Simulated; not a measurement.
# Pt16Ge16, r2SCAN: a self-consistent calculation at fixed positions

Program: an electronic-structure code (development build), plane waves with its own PAW datasets. The cell is strained, with displaced atoms. It was generated, and needn't be a real material.

## Input

Lengths are in Å, energies in eV and positions fractional. Keys for the starting density, mixing and convergence are left out.

```yaml
crystal:
  lattice:
    - [5.874265, 5.248923, -3.493844]
    - [-0.073487, 5.48603, 3.740185]
    - [6.10664, -5.450378, 3.564085]
  atoms:
    - { symbol: Pt, position: [0.041186, 0.138622, 0.136472] }
    - { symbol: Pt, position: [0.528648, 0.148464, 0.69285] }
    - { symbol: Pt, position: [0.298558, 0.602432, 0.89619] }
    - { symbol: Pt, position: [0.788853, 0.617609, 0.377051] }
    - { symbol: Pt, position: [0.193046, 0.394478, 0.604106] }
    - { symbol: Pt, position: [0.733489, 0.379237, 0.09495] }
    - { symbol: Pt, position: [0.46941, 0.86628, 0.353273] }
    - { symbol: Pt, position: [0.983043, 0.886234, 0.828787] }
    - { symbol: Pt, position: [0.294715, 0.628834, 0.407459] }
    - { symbol: Pt, position: [0.026333, 0.115237, 0.683819] }
    - { symbol: Pt, position: [0.782576, 0.599764, 0.926813] }
    - { symbol: Pt, position: [0.516686, 0.088635, 0.152947] }
    - { symbol: Pt, position: [0.468706, 0.881922, 0.840298] }
    - { symbol: Pt, position: [0.215186, 0.44062, 0.098592] }
    - { symbol: Pt, position: [0.957316, 0.862301, 0.315087] }
    - { symbol: Pt, position: [0.72122, 0.363056, 0.613637] }
    - { symbol: Ge, position: [0.290991, 0.210958, 0.315395] }
    - { symbol: Ge, position: [0.032801, 0.74947, 0.577898] }
    - { symbol: Ge, position: [0.780715, 0.23003, 0.82594] }
    - { symbol: Ge, position: [0.534872, 0.691564, 0.054294] }
    - { symbol: Ge, position: [0.479014, 0.245931, 0.942755] }
    - { symbol: Ge, position: [0.236075, 0.744917, 0.18413] }
    - { symbol: Ge, position: [0.971971, 0.240711, 0.463859] }
    - { symbol: Ge, position: [0.724628, 0.744129, 0.669709] }
    - { symbol: Ge, position: [0.462496, 0.529636, 0.656637] }
    - { symbol: Ge, position: [0.200604, 0.00923, 0.907028] }
    - { symbol: Ge, position: [0.907766, 0.518359, 0.141905] }
    - { symbol: Ge, position: [0.656003, 0.067747, 0.44316] }
    - { symbol: Ge, position: [0.320133, 0.013273, 0.606592] }
    - { symbol: Ge, position: [0.048199, 0.446693, 0.821054] }
    - { symbol: Ge, position: [0.791659, 0.0044, 0.07858] }
    - { symbol: Ge, position: [0.576248, 0.467445, 0.36348] }
kpoints:
  mp_grid: { grid: [2, 3, 2], shift: [0.0, 0.5, 0.5] }
magnetization:
  spin_polarized: false
scf:
  occupations: { method: fermi_dirac, width: 0.0331 }
  lower_state_search: "off"
hamiltonian:
  pseudopotentials: { kind: paw }
  xc: r2scan
basis:
  ecutwfc: 500
```

## Result

- Free energy: -269428.9394 eV per cell, -8419.6544 eV per atom (its zero depends on the PAW datasets)
- Energy extrapolated to zero smearing: -269428.9249 eV per cell
- Valence electrons: 512
- k-points at the start of the run: 6
- Spin: not polarised

Electrons near each atom are the smooth valence density's integral over a sphere (radii in Å: Pt 1.40, Ge 1.40). The spheres may overlap, only waves up to 11 Å⁻¹ are summed, and the values aren't ionic charges.

| Atom | Electrons |
|---|---|
| Pt 1 | 17.25 |
| Pt 2 | 17.80 |
| Pt 3 | 17.44 |
| Pt 4 | 17.49 |
| Pt 5 | 17.48 |
| Pt 6 | 18.16 |
| Pt 7 | 17.51 |
| Pt 8 | 17.72 |
| Pt 9 | 17.39 |
| Pt 10 | 17.91 |
| Pt 11 | 17.68 |
| Pt 12 | 17.44 |
| Pt 13 | 17.59 |
| Pt 14 | 17.65 |
| Pt 15 | 17.24 |
| Pt 16 | 17.80 |
| Ge 17 | 13.33 |
| Ge 18 | 13.73 |
| Ge 19 | 14.04 |
| Ge 20 | 13.60 |
| Ge 21 | 13.94 |
| Ge 22 | 14.27 |
| Ge 23 | 13.41 |
| Ge 24 | 13.21 |
| Ge 25 | 13.67 |
| Ge 26 | 13.82 |
| Ge 27 | 15.08 |
| Ge 28 | 13.55 |
| Ge 29 | 13.60 |
| Ge 30 | 13.76 |
| Ge 31 | 13.38 |
| Ge 32 | 13.49 |

Long-wave Fourier components of the smooth valence density, as its integral over the cell times exp(-iG·r), in electrons:

| h k l | d, Å | Re | Im |
|---|---|---|---|
| 0 0 1 | 8.551 | 9.98 | 13.2 |
| 1 0 0 | 8.304 | -6.09 | 5.37 |
| 0 1 0 | 6.143 | -7.44 | -6.73 |
| 1 0 1 | 5.987 | 3.50 | 7.10 |
| 1 0 -1 | 5.927 | 0.78 | -1.78 |
| 0 1 -1 | 5.820 | -18.0 | -8.26 |
| 1 1 0 | 5.695 | 7.13 | -11.6 |
| 1 1 -1 | 5.412 | -0.32 | -12.8 |
| 0 1 1 | 4.435 | 12.3 | 6.37 |
| 1 -1 0 | 4.420 | -12.6 | -5.06 |
| 1 -1 1 | 4.307 | -6.88 | 3.91 |
| 0 0 2 | 4.276 | -7.98 | -9.22 |
| 1 1 1 | 4.269 | 1.33 | 2.36 |
| 2 0 0 | 4.152 | 5.03 | 4.99 |

This state isn't known to be the ground state.
